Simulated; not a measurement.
# AlHg2, PBE0: a self-consistent calculation at fixed positions

Program: an electronic-structure code (development build), plane waves with its own PAW datasets. The cell is a known structure type with other elements put in, then strained and with its atoms displaced. It was generated, and needn't be a real material.

## Input

Lengths are in Å, energies in eV and positions fractional. Keys for the starting density, mixing and convergence are left out.

```yaml
crystal:
  lattice:
    - [-0.003694, 3.83415, -0.005104]
    - [3.803871, -0.003694, 0.013863]
    - [1.884198, 1.921079, -4.346722]
  atoms:
    - { symbol: Al, position: [0.93358, 0.999106, 0.009494] }
    - { symbol: Hg, position: [0.279885, 0.347481, 0.298048] }
    - { symbol: Hg, position: [0.620761, 0.672318, 0.625747] }
kpoints:
  mp_grid: { grid: [3, 3, 3], shift: [0, 0, 0] }
magnetization:
  spin_polarized: false
scf:
  occupations: { method: gaussian, width: 0.2927 }
hamiltonian:
  pseudopotentials: { kind: paw }
  xc: pbe0
basis:
  ecutwfc: 420
```

## Result

The hybrid ran on the mesh above. Its free energy and density were then corrected to a 5×5×4 mesh, by adding the change that a PBE run showed between the two meshes.

- Free energy: -28164.9835 eV per cell, -9388.3278 eV per atom (its zero depends on the PAW datasets)
- Valence electrons: 43
- k-points at the start of the run: 14
- Spin: not polarised

Electrons near each atom are the smooth valence density's integral over a sphere (radii in Å: Al 1.40, Hg 1.40). The spheres may overlap, only waves up to 11 Å⁻¹ are summed, and the values aren't ionic charges.

| Atom | Electrons |
|---|---|
| Al 1 | 1.83 |
| Hg 2 | 18.64 |
| Hg 3 | 18.65 |

Long-wave Fourier components of the smooth valence density, as its integral over the cell times exp(-iG·r), in electrons:

| h k l | d, Å | Re | Im |
|---|---|---|---|
| 0 0 1 | 4.351 | -14.5 | -3.91 |
| 1 0 1 | 3.512 | -11.3 | -7.16 |
| 1 0 0 | 3.505 | -12.1 | -3.80 |
| 0 1 0 | 3.495 | -13.8 | 0.92 |
| 0 1 1 | 3.476 | -11.9 | -2.32 |
| 1 -1 0 | 2.703 | 21.3 | 8.40 |
| 1 1 1 | 2.698 | 20.2 | 10.7 |
| 1 0 2 | 2.316 | 13.4 | 13.6 |
| 0 1 -1 | 2.315 | 18.2 | -5.69 |
| 1 0 -1 | 2.310 | 18.9 | 1.34 |
| 1 -1 1 | 2.303 | -7.32 | -5.18 |
| 0 1 2 | 2.299 | 17.2 | 7.66 |
| 1 1 0 | 2.296 | -9.13 | -2.31 |
| 1 1 2 | 2.289 | -7.49 | -6.71 |

This state isn't known to be the ground state.
